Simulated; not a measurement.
# Ge4Pd4, r2SCAN: a self-consistent calculation at fixed positions

Program: an electronic-structure code (development build), plane waves with its own PAW datasets. The cell is a known structure type with other elements put in, at an estimated volume. It was generated, and needn't be a real material.

## Input

Lengths are in Å, energies in eV and positions fractional. Keys for the starting density, mixing and convergence are left out.

```yaml
crystal:
  lattice:
    - [5.741114, 0.0, 0.0]
    - [0.0, 3.465641, 0.0]
    - [0.0, 0.0, 6.289031]
  atoms:
    - { symbol: Ge, position: [0.177, 0.25, 0.5722] }
    - { symbol: Ge, position: [0.323, 0.75, 0.0722] }
    - { symbol: Ge, position: [0.677, 0.25, 0.9278] }
    - { symbol: Ge, position: [0.823, 0.75, 0.4278] }
    - { symbol: Pd, position: [0.0043, 0.25, 0.1906] }
    - { symbol: Pd, position: [0.4957, 0.75, 0.6906] }
    - { symbol: Pd, position: [0.5043, 0.25, 0.3094] }
    - { symbol: Pd, position: [0.9957, 0.75, 0.8094] }
kpoints:
  mp_grid: { grid: [3, 5, 3], shift: [0.0, 0.5, 0.0] }
magnetization:
  spin_polarized: false
scf:
  occupations: { method: fermi_dirac }
  lower_state_search: "off"
hamiltonian:
  pseudopotentials: { kind: paw }
  xc: r2scan
basis:
  ecutwfc: 500
```

## Result

- Free energy: -45157.8057 eV per cell, -5644.7257 eV per atom (its zero depends on the PAW datasets)
- Energy extrapolated to zero smearing: -45157.7595 eV per cell
- Valence electrons: 128
- k-points at the start of the run: 12
- Spin: not polarised

Electrons near each atom are the smooth valence density's integral over a sphere (radii in Å: Ge 1.40, Pd 1.40). The spheres may overlap, only waves up to 11 Å⁻¹ are summed, and the values aren't ionic charges.

| Atom | Electrons |
|---|---|
| Ge 1 | 13.14 |
| Ge 2 | 13.14 |
| Ge 3 | 13.14 |
| Ge 4 | 13.14 |
| Pd 5 | 17.63 |
| Pd 6 | 17.63 |
| Pd 7 | 17.63 |
| Pd 8 | 17.63 |

Long-wave Fourier components of the smooth valence density, as its integral over the cell times exp(-iG·r), in electrons:

| h k l | d, Å | Re | Im |
|---|---|---|---|
| 1 0 1 | 4.240 | 2.86 | 0.00 |
| 1 0 -1 | 4.240 | 2.86 | 0.00 |
| 0 0 2 | 3.144 | -11.2 | 0.00 |
| 0 1 1 | 3.035 | -26.8 | 0.00 |
| 0 1 -1 | 3.035 | 26.8 | 0.00 |
| 2 0 0 | 2.871 | 22.1 | 0.00 |
| 1 0 2 | 2.758 | -26.7 | 0.00 |
| 1 0 -2 | 2.758 | 26.7 | 0.00 |
| 1 1 1 | 2.683 | 28.7 | 0.00 |
| 1 1 -1 | 2.683 | 28.7 | 0.00 |
| 1 -1 1 | 2.683 | -28.7 | 0.00 |
| 1 -1 -1 | 2.683 | -28.7 | 0.00 |
| 2 0 1 | 2.611 | 10.3 | 0.00 |
| 2 0 -1 | 2.611 | -10.3 | 0.00 |

This state isn't known to be the ground state.
